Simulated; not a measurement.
# Mo2Co6, r2SCAN: a self-consistent calculation at fixed positions

Program: an electronic-structure code (development build), plane waves with its own PAW datasets. The cell is strained, with displaced atoms. It was generated, and needn't be a real material.

## Input

Lengths are in Å, energies in eV and positions fractional. Keys for the starting density, mixing and convergence are left out.

```yaml
crystal:
  lattice:
    - [5.196132, -0.027971, 0.050256]
    - [-2.62229, 4.771175, -0.187695]
    - [0.040332, -0.150645, 4.135496]
  atoms:
    - { symbol: Mo, position: [0.291987, 0.691106, 0.29423] }
    - { symbol: Mo, position: [0.691653, 0.357579, 0.728746] }
    - { symbol: Co, position: [0.795033, 0.704395, 0.23248] }
    - { symbol: Co, position: [0.156109, 0.839202, 0.76862] }
    - { symbol: Co, position: [0.287283, 0.151176, 0.240617] }
    - { symbol: Co, position: [0.147146, 0.304411, 0.726041] }
    - { symbol: Co, position: [0.858418, 0.140445, 0.249891] }
    - { symbol: Co, position: [0.675603, 0.8256, 0.814024] }
kpoints:
  mp_grid: { grid: [4, 4, 4], shift: [0.5, 0.0, 0.0] }
magnetization:
  spin_polarized: false
scf:
  occupations: { method: fermi_dirac }
  lower_state_search: "off"
hamiltonian:
  pseudopotentials: { kind: paw }
  xc: r2scan
basis:
  ecutwfc: 500
```

## Result

- Free energy: -40720.0914 eV per cell, -5090.0114 eV per atom (its zero depends on the PAW datasets)
- Energy extrapolated to zero smearing: -40719.9270 eV per cell
- Valence electrons: 130
- k-points at the start of the run: 32
- Spin: not polarised

Electrons near each atom are the smooth valence density's integral over a sphere (radii in Å: Mo 1.40, Co 1.39). The spheres may overlap, only waves up to 11 Å⁻¹ are summed, and the values aren't ionic charges.

| Atom | Electrons |
|---|---|
| Mo 1 | 12.66 |
| Mo 2 | 12.55 |
| Co 3 | 17.27 |
| Co 4 | 17.10 |
| Co 5 | 17.00 |
| Co 6 | 16.93 |
| Co 7 | 17.17 |
| Co 8 | 17.13 |

Long-wave Fourier components of the smooth valence density, as its integral over the cell times exp(-iG·r), in electrons:

| h k l | d, Å | Re | Im |
|---|---|---|---|
| 0 1 0 | 4.748 | 13.0 | 4.16 |
| 1 -1 0 | 4.576 | 16.1 | 3.29 |
| 1 0 0 | 4.540 | 13.9 | 0.07 |
| 0 0 1 | 4.127 | 3.51 | -1.01 |
| 0 1 -1 | 3.229 | 9.41 | 13.7 |
| 1 -1 1 | 3.145 | 4.18 | -6.32 |
| 1 0 -1 | 3.080 | -6.74 | 6.59 |
| 1 0 1 | 3.028 | 3.96 | 6.41 |
| 0 1 1 | 3.012 | 0.75 | 0.88 |
| 1 -1 -1 | 2.991 | 6.53 | 5.03 |
| 1 -2 0 | 2.715 | -6.82 | 2.94 |
| 1 1 0 | 2.692 | -9.18 | -8.96 |
| 2 -1 0 | 2.598 | -11.8 | 11.3 |
| 0 2 0 | 2.374 | -39.8 | 0.36 |

This state isn't known to be the ground state.
